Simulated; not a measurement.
# SmAg2KErTe2, r2SCAN +U: a self-consistent calculation at fixed positions

Program: an electronic-structure code (development build), plane waves with its own PAW datasets. The cell is a stack of two films. It was generated, and needn't be a real material.

## Input

Lengths are in Å, energies in eV and positions fractional. Keys for the starting density, mixing and convergence are left out.

```yaml
crystal:
  lattice:
    - [4.419382, 0.012063, 0.031722]
    - [2.199243, -3.79162, -0.002952]
    - [0.086828, 0.059461, 12.131112]
  atoms:
    - { symbol: Sm, position: [0.841898, 0.273692, 0.154722], spin: 5.0 }
    - { symbol: Ag, position: [0.130596, 0.632808, 0.223149] }
    - { symbol: Ag, position: [0.486827, 0.943613, 0.073705] }
    - { symbol: K, position: [0.593857, 0.394587, 0.885329] }
    - { symbol: Er, position: [0.273523, 0.050669, 0.552178], spin: 3.0 }
    - { symbol: Te, position: [0.593946, 0.378332, 0.418125] }
    - { symbol: Te, position: [0.940954, 0.730964, 0.699905] }
kpoints:
  mp_grid: { grid: [5, 5, 2], shift: [0.5, 0.0, 0.5] }
magnetization:
  spin_polarized: true
scf:
  occupations: { method: fermi_dirac }
hamiltonian:
  pseudopotentials: { kind: paw }
  xc: r2scan
  hubbard:
    projectors: all-electron-ortho-atomic
    sites: [{ species: Er, l: f, u_eff: 3.94 }]
basis:
  ecutwfc: 500
```

## Result

- Free energy: -51100.7372 eV per cell, -7300.1053 eV per atom (its zero depends on the PAW datasets)
- Energy extrapolated to zero smearing: -51100.6806 eV per cell
- Valence electrons: 117
- k-points at the start of the run: 25
- Spin: collinear
- Total spin moment of the cell: about 8.9 μB

Electrons near each atom are the smooth valence density's integral over a sphere (radii in Å: Sm 1.40, Ag 1.40, K 1.40, Er 1.40, Te 1.40). The spheres may overlap, only waves up to 11 Å⁻¹ are summed, and the values aren't ionic charges. The spin moments are the program's own, from other spheres that don't overlap.

| Atom | Electrons | Spin moment, μB |
|---|---|---|
| Sm 1 | 14.07 | 5.51 |
| Ag 2 | 18.30 | 0.01 |
| Ag 3 | 18.29 | 0.00 |
| K 4 | 7.87 | 0.00 |
| Er 5 | 19.70 | 3.02 |
| Te 6 | 14.27 | -0.02 |
| Te 7 | 14.25 | -0.02 |

Eigenvalues of the Hubbard occupation matrices (spin up; spin down):

- Er 5 4f: 1.00 1.00 1.00 1.00 1.00 1.00 1.00; 0.01 0.01 0.02 1.00 1.00 1.00 1.00

Long-wave Fourier components of the smooth valence density, as its integral over the cell times exp(-iG·r), in electrons:

| h k l | d, Å | Re | Im |
|---|---|---|---|
| 0 0 1 | 12.130 | -3.61 | -19.5 |
| 0 0 2 | 6.065 | 1.45 | -32.4 |
| 0 0 3 | 4.043 | -19.0 | -3.70 |
| 1 0 0 | 3.829 | -5.12 | -5.41 |
| 1 1 0 | 3.811 | 0.32 | -0.77 |
| 0 1 0 | 3.797 | 3.57 | 0.13 |
| 1 0 1 | 3.669 | -6.17 | 15.3 |
| 1 1 1 | 3.643 | -1.97 | -8.07 |
| 0 1 -1 | 3.634 | 4.81 | -3.39 |
| 1 0 -1 | 3.633 | -3.06 | 10.4 |
| 1 1 -1 | 3.628 | -5.43 | 12.8 |
| 0 1 1 | 3.614 | -6.83 | 15.0 |
| 1 0 2 | 3.263 | -44.4 | -19.0 |
| 1 1 2 | 3.237 | -17.2 | -7.03 |

This state isn't known to be the ground state. An open f shell has many self-consistent states, and a run often ends in a higher one.
